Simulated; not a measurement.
# Ge3Yb3Ag3, PBE: a self-consistent calculation at fixed positions

Program: an electronic-structure code (development build), plane waves with its own PAW datasets. The cell is strained, with displaced atoms. It was generated, and needn't be a real material.

## Input

Lengths are in Å, energies in eV and positions fractional. Keys for the starting density, mixing and convergence are left out.

```yaml
crystal:
  lattice:
    - [6.963262, -0.193125, 0.031513]
    - [-3.648882, 5.978796, 0.011838]
    - [0.018494, 0.018699, 4.217597]
  atoms:
    - { symbol: Ge, position: [0.005624, 0.013477, 0.989797] }
    - { symbol: Yb, position: [0.587149, 0.997294, 0.995717] }
    - { symbol: Yb, position: [0.425881, 0.427176, 0.000677] }
    - { symbol: Yb, position: [0.989791, 0.583564, 0.010495] }
    - { symbol: Ge, position: [0.345633, 0.668593, 0.501331] }
    - { symbol: Ge, position: [0.668408, 0.336165, 0.510766] }
    - { symbol: Ag, position: [0.239305, 0.997237, 0.499594] }
    - { symbol: Ag, position: [0.742502, 0.747213, 0.490935] }
    - { symbol: Ag, position: [0.996091, 0.239756, 0.50281] }
kpoints:
  mp_grid: { grid: [3, 3, 4], shift: [0.0, 0.5, 0.5] }
magnetization:
  spin_polarized: false
scf:
  occupations: { method: fermi_dirac }
  lower_state_search: "off"
hamiltonian:
  pseudopotentials: { kind: paw }
  xc: pbe
basis:
  ecutwfc: 420
```

## Result

- Free energy: -77045.7187 eV per cell, -8560.6354 eV per atom (its zero depends on the PAW datasets)
- Energy extrapolated to zero smearing: -77045.5060 eV per cell
- Valence electrons: 171
- k-points at the start of the run: 18
- Spin: not polarised

Electrons near each atom are the smooth valence density's integral over a sphere (radii in Å: Ge 1.40, Yb 1.40, Ag 1.40). The spheres may overlap, only waves up to 11 Å⁻¹ are summed, and the values aren't ionic charges.

| Atom | Electrons |
|---|---|
| Ge 1 | 13.12 |
| Yb 2 | 22.11 |
| Yb 3 | 22.13 |
| Yb 4 | 22.08 |
| Ge 5 | 13.17 |
| Ge 6 | 13.15 |
| Ag 7 | 18.23 |
| Ag 8 | 18.34 |
| Ag 9 | 18.28 |

Long-wave Fourier components of the smooth valence density, as its integral over the cell times exp(-iG·r), in electrons:

| h k l | d, Å | Re | Im |
|---|---|---|---|
| 1 -1 0 | 6.138 | 4.80 | 1.21 |
| 0 1 0 | 5.875 | 1.30 | 1.07 |
| 1 0 0 | 5.843 | 0.52 | 3.46 |
| 0 0 1 | 4.217 | 0.82 | 0.12 |
| 1 -2 0 | 3.498 | -4.78 | 8.27 |
| 1 -1 1 | 3.481 | -7.44 | -0.40 |
| 2 -1 0 | 3.477 | -5.25 | -10.2 |
| 1 -1 -1 | 3.471 | -6.11 | -0.39 |
| 0 1 1 | 3.442 | -4.87 | 1.84 |
| 1 0 1 | 3.440 | -5.92 | 0.28 |
| 0 1 -1 | 3.411 | -9.15 | -1.78 |
| 1 0 -1 | 3.399 | -5.90 | 2.18 |
| 1 1 0 | 3.334 | -0.48 | 0.11 |
| 2 -2 0 | 3.069 | 16.0 | 2.73 |

This state isn't known to be the ground state.
